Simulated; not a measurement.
# Ca2Cd2F8, a composed functional: a self-consistent calculation at fixed positions

Program: an electronic-structure code (development build), plane waves with its own PAW datasets. The cell is a known structure type with other elements put in, then strained and with its atoms displaced. It was generated, and needn't be a real material.

## Input

Lengths are in Å, energies in eV and positions fractional. Keys for the starting density, mixing and convergence are left out.

```yaml
crystal:
  lattice:
    - [-0.06223, 5.595722, -0.030067]
    - [5.822216, -0.06223, 0.020154]
    - [2.860653, 2.795599, -5.398842]
  atoms:
    - { symbol: Ca, position: [0.248881, 0.25425, 0.502532] }
    - { symbol: Ca, position: [0.731056, 0.761023, 0.516627] }
    - { symbol: Cd, position: [0.504565, 0.018226, 0.996938] }
    - { symbol: Cd, position: [0.977561, 0.490138, 0.004735] }
    - { symbol: F, position: [0.7905, 0.312059, 0.754222] }
    - { symbol: F, position: [0.2979, 0.440668, 0.744055] }
    - { symbol: F, position: [0.436523, 0.944962, 0.751764] }
    - { symbol: F, position: [0.974153, 0.827597, 0.732301] }
    - { symbol: F, position: [0.679137, 0.539244, 0.255956] }
    - { symbol: F, position: [0.206753, 0.722516, 0.252347] }
    - { symbol: F, position: [0.04722, 0.201674, 0.252484] }
    - { symbol: F, position: [0.542797, 0.043725, 0.257343] }
kpoints:
  mp_grid: { grid: [4, 4, 4], shift: [0.5, 0.5, 0.5] }
magnetization:
  spin_polarized: false
scf:
  occupations: { method: gaussian, width: 0.2023 }
  lower_state_search: "off"
hamiltonian:
  pseudopotentials: { kind: paw }
  xc: { exchange: r2scan, correlation: pbe }
basis:
  ecutwfc: 500
```

## Result

- Free energy: -26670.9371 eV per cell, -2222.5781 eV per atom (its zero depends on the PAW datasets)
- Energy extrapolated to zero smearing: -26670.9371 eV per cell
- Valence electrons: 116
- k-points at the start of the run: 32
- Spin: not polarised

Electrons near each atom are the smooth valence density's integral over a sphere (radii in Å: Ca 1.40, Cd 1.40, F 0.96). The spheres may overlap, only waves up to 11 Å⁻¹ are summed, and the values aren't ionic charges.

| Atom | Electrons |
|---|---|
| Ca 1 | 8.32 |
| Ca 2 | 8.27 |
| Cd 3 | 19.51 |
| Cd 4 | 19.09 |
| F 5 | 6.83 |
| F 6 | 6.78 |
| F 7 | 6.79 |
| F 8 | 6.78 |
| F 9 | 6.80 |
| F 10 | 6.80 |
| F 11 | 6.79 |
| F 12 | 6.82 |

Long-wave Fourier components of the smooth valence density, as its integral over the cell times exp(-iG·r), in electrons:

| h k l | d, Å | Re | Im |
|---|---|---|---|
| 0 0 1 | 5.394 | 17.3 | 0.71 |
| 0 1 0 | 5.138 | 1.73 | -3.40 |
| 0 1 1 | 5.108 | -0.73 | -2.85 |
| 1 0 1 | 4.988 | 0.51 | 3.32 |
| 1 0 0 | 4.945 | -1.99 | 0.74 |
| 1 -1 0 | 4.078 | -27.6 | -2.67 |
| 1 1 1 | 3.990 | -28.0 | -1.95 |
| 1 -1 1 | 3.273 | -39.9 | -2.20 |
| 1 -1 -1 | 3.233 | -41.1 | -4.22 |
| 1 1 2 | 3.212 | -40.7 | 2.49 |
| 1 1 0 | 3.204 | -36.2 | -3.08 |
| 0 1 -1 | 3.069 | -0.35 | -3.53 |
| 0 1 2 | 3.050 | 1.26 | -0.89 |
| 1 0 2 | 3.039 | 0.52 | 1.06 |

This state isn't known to be the ground state.
